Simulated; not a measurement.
# Ge2Zr2S2, PBE: a self-consistent calculation at fixed positions

Program: an electronic-structure code (development build), plane waves with its own PAW datasets. The cell matches entry 1538435 of the Crystallography Open Database, at 0.996 times its volume per atom.

## Input

Lengths are in Å, energies in eV and positions fractional. Keys for the starting density, mixing and convergence are left out.

```yaml
crystal:
  lattice:
    - [3.60557, 0.0, 0.0]
    - [0.0, 3.60557, 0.0]
    - [0.0, 0.0, 7.990183]
  atoms:
    - { symbol: Ge, position: [0.0, 0.0, 0.0] }
    - { symbol: Ge, position: [0.5, 0.5, 0.0] }
    - { symbol: Zr, position: [0.0, 0.5, 0.277] }
    - { symbol: Zr, position: [0.5, 0.0, 0.723] }
    - { symbol: S, position: [0.0, 0.5, 0.622] }
    - { symbol: S, position: [0.5, 0.0, 0.378] }
kpoints:
  mp_grid: { grid: [5, 5, 3], shift: [0.5, 0.5, 0.0] }
magnetization:
  spin_polarized: false
scf:
  occupations: { method: fermi_dirac }
  lower_state_search: "off"
hamiltonian:
  pseudopotentials: { kind: paw }
  xc: pbe
basis:
  ecutwfc: 420
```

## Result

- Free energy: -18768.6671 eV per cell, -3128.1112 eV per atom (its zero depends on the PAW datasets)
- Energy extrapolated to zero smearing: -18768.6322 eV per cell
- Valence electrons: 64
- k-points at the start of the run: 12
- Spin: not polarised

Electrons near each atom are the smooth valence density's integral over a sphere (radii in Å: Ge 1.40, Zr 1.40, S 1.32). The spheres may overlap, only waves up to 11 Å⁻¹ are summed, and the values aren't ionic charges.

| Atom | Electrons |
|---|---|
| Ge 1 | 13.31 |
| Ge 2 | 13.31 |
| Zr 3 | 10.04 |
| Zr 4 | 10.04 |
| S 5 | 5.48 |
| S 6 | 5.48 |

Long-wave Fourier components of the smooth valence density, as its integral over the cell times exp(-iG·r), in electrons:

| h k l | d, Å | Re | Im |
|---|---|---|---|
| 0 0 1 | 7.990 | 15.0 | 0.00 |
| 0 0 2 | 3.995 | 7.87 | 0.00 |
| 0 1 1 | 3.287 | 0.00 | 8.63 |
| 0 1 -1 | 3.287 | 0.00 | -8.63 |
| 1 0 1 | 3.287 | 0.00 | -8.63 |
| 1 0 -1 | 3.287 | 0.00 | 8.63 |
| 0 1 2 | 2.677 | 0.00 | 0.92 |
| 0 1 -2 | 2.677 | 0.00 | -0.92 |
| 1 0 2 | 2.677 | 0.00 | -0.92 |
| 1 0 -2 | 2.677 | 0.00 | 0.92 |
| 0 0 3 | 2.663 | 25.4 | 0.00 |
| 1 1 0 | 2.550 | 4.20 | 0.00 |
| 1 -1 0 | 2.550 | 4.20 | 0.00 |
| 1 1 1 | 2.429 | 20.9 | 0.00 |

This state isn't known to be the ground state.
